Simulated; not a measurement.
# Mn6Ir6Tl6, a composed functional: a self-consistent calculation at fixed positions

Program: an electronic-structure code (development build), plane waves with its own PAW datasets. The cell is disordered. It was generated, and needn't be a real material.

## Input

Lengths are in Å, energies in eV and positions fractional. Keys for the starting density, mixing and convergence are left out.

```yaml
crystal:
  lattice:
    - [7.037412, 0.167991, 0.625767]
    - [0.261519, 8.261485, 0.920039]
    - [-0.562001, 0.274478, 5.7752]
  atoms:
    - { symbol: Mn, position: [0.487847, 0.957254, 0.068292] }
    - { symbol: Mn, position: [0.944612, 0.523804, 0.336303] }
    - { symbol: Mn, position: [0.00039, 0.72745, 0.633577] }
    - { symbol: Mn, position: [0.442425, 0.779066, 0.730807] }
    - { symbol: Mn, position: [0.188655, 0.78675, 0.184958] }
    - { symbol: Mn, position: [0.857365, 0.216103, 0.378124] }
    - { symbol: Ir, position: [0.301817, 0.545267, 0.525865] }
    - { symbol: Ir, position: [0.845681, 0.924695, 0.245351] }
    - { symbol: Ir, position: [0.720795, 0.196042, 0.95919] }
    - { symbol: Ir, position: [0.609644, 0.688209, 0.35546] }
    - { symbol: Ir, position: [0.754948, 0.498348, 0.738717] }
    - { symbol: Ir, position: [0.166859, 0.007334, 0.583838] }
    - { symbol: Tl, position: [0.148974, 0.115151, 0.121147] }
    - { symbol: Tl, position: [0.180687, 0.520411, 0.977191] }
    - { symbol: Tl, position: [0.528727, 0.422275, 0.169078] }
    - { symbol: Tl, position: [0.450183, 0.205474, 0.624427] }
    - { symbol: Tl, position: [0.081702, 0.304715, 0.700541] }
    - { symbol: Tl, position: [0.739253, 0.966683, 0.681043] }
kpoints:
  mp_grid: { grid: [3, 3, 3], shift: [0.5, 0.5, 0.0] }
magnetization:
  spin_polarized: false
scf:
  occupations: { method: fermi_dirac }
  lower_state_search: "off"
hamiltonian:
  pseudopotentials: { kind: paw }
  xc: { exchange: r2scan, correlation: pbesol }
basis:
  ecutwfc: 500
```

## Result

- Free energy: -164034.7897 eV per cell, -9113.0439 eV per atom (its zero depends on the PAW datasets)
- Energy extrapolated to zero smearing: -164034.2981 eV per cell
- Valence electrons: 270
- k-points at the start of the run: 14
- Spin: not polarised

Electrons near each atom are the smooth valence density's integral over a sphere (radii in Å: Mn 1.40, Ir 1.40, Tl 1.40). The spheres may overlap, only waves up to 11 Å⁻¹ are summed, and the values aren't ionic charges.

| Atom | Electrons |
|---|---|
| Mn 1 | 14.35 |
| Mn 2 | 14.37 |
| Mn 3 | 14.41 |
| Mn 4 | 14.22 |
| Mn 5 | 14.27 |
| Mn 6 | 14.46 |
| Ir 7 | 16.01 |
| Ir 8 | 15.96 |
| Ir 9 | 16.05 |
| Ir 10 | 15.92 |
| Ir 11 | 15.84 |
| Ir 12 | 15.91 |
| Tl 13 | 11.54 |
| Tl 14 | 11.58 |
| Tl 15 | 11.47 |
| Tl 16 | 11.51 |
| Tl 17 | 11.72 |
| Tl 18 | 11.57 |

Long-wave Fourier components of the smooth valence density, as its integral over the cell times exp(-iG·r), in electrons:

| h k l | d, Å | Re | Im |
|---|---|---|---|
| 0 1 0 | 8.199 | 2.19 | 12.5 |
| 1 0 0 | 7.051 | 9.99 | 6.51 |
| 0 0 1 | 5.739 | -23.9 | -1.30 |
| 1 1 0 | 5.532 | 13.8 | -3.91 |
| 1 -1 0 | 5.178 | -17.4 | 10.9 |
| 0 1 1 | 5.086 | 23.0 | -19.7 |
| 1 0 -1 | 4.489 | -25.9 | 9.42 |
| 1 0 1 | 4.414 | -9.99 | -6.86 |
| 0 1 -1 | 4.393 | 6.59 | -8.68 |
| 1 1 1 | 4.176 | 4.58 | -8.42 |
| 0 2 0 | 4.100 | 10.1 | -9.47 |
| 1 -1 -1 | 4.075 | -26.2 | 10.8 |
| 1 1 -1 | 3.814 | -0.76 | 19.5 |
| 1 2 0 | 3.651 | 1.25 | -9.39 |

This state isn't known to be the ground state.
